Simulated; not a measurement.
# Zn5Eu, a composed functional: a self-consistent calculation at fixed positions

Program: an electronic-structure code (development build), plane waves with its own PAW datasets. The cell matches entry 1524047 of the Crystallography Open Database, at 1.022 times its volume per atom.

## Input

Lengths are in Å, energies in eV and positions fractional. Keys for the starting density, mixing and convergence are left out.

```yaml
crystal:
  lattice:
    - [5.47728597, 0.0, 0.0]
    - [-2.73864298, 4.74346867, 0.0]
    - [0.0, 0.0, 4.34797981]
  atoms:
    - { symbol: Zn, position: [0.3333, 0.6667, 0.0] }
    - { symbol: Zn, position: [0.6666, 0.3333, 0.0] }
    - { symbol: Eu, position: [0.0, 0.0, 0.0] }
    - { symbol: Zn, position: [0.5, 0.0, 0.5] }
    - { symbol: Zn, position: [0.5, 0.5, 0.5] }
    - { symbol: Zn, position: [0.0, 0.5, 0.5] }
kpoints:
  mp_grid: { grid: [4, 4, 4], shift: [0.0, 0.0, 0.5] }
magnetization:
  spin_polarized: false
scf:
  occupations: { method: fermi_dirac }
  lower_state_search: "off"
hamiltonian:
  pseudopotentials: { kind: paw }
  xc: { exchange: b88, correlation: pbe }
basis:
  ecutwfc: 420
```

## Result

- Free energy: -25431.2095 eV per cell, -4238.5349 eV per atom (its zero depends on the PAW datasets)
- Energy extrapolated to zero smearing: -25430.7849 eV per cell
- Valence electrons: 77
- k-points at the start of the run: 14
- Spin: not polarised

Electrons near each atom are the smooth valence density's integral over a sphere (radii in Å: Zn 1.40, Eu 1.40). The spheres may overlap, only waves up to 11 Å⁻¹ are summed, and the values aren't ionic charges.

| Atom | Electrons |
|---|---|
| Zn 1 | 11.39 |
| Zn 2 | 11.39 |
| Eu 3 | 14.73 |
| Zn 4 | 11.30 |
| Zn 5 | 11.30 |
| Zn 6 | 11.30 |

Long-wave Fourier components of the smooth valence density, as its integral over the cell times exp(-iG·r), in electrons:

| h k l | d, Å | Re | Im |
|---|---|---|---|
| 1 0 0 | 4.744 | -7.39 | 0.00 |
| 1 -1 0 | 4.744 | -7.39 | 0.00 |
| 0 1 0 | 4.744 | -7.38 | 0.00 |
| 0 0 1 | 4.348 | 2.50 | 0.00 |
| 1 0 1 | 3.205 | 10.1 | 0.00 |
| 1 0 -1 | 3.205 | 10.1 | 0.00 |
| 1 -1 1 | 3.205 | 10.1 | 0.00 |
| 1 -1 -1 | 3.205 | 10.1 | 0.00 |
| 0 1 1 | 3.205 | 10.1 | 0.00 |
| 0 1 -1 | 3.205 | 10.1 | 0.00 |
| 2 -1 0 | 2.739 | 16.7 | 0.01 |
| 1 1 0 | 2.739 | 16.7 | 0.01 |
| 1 -2 0 | 2.739 | 16.7 | 0.01 |
| 2 0 0 | 2.372 | 22.0 | 0.00 |

This state isn't known to be the ground state.
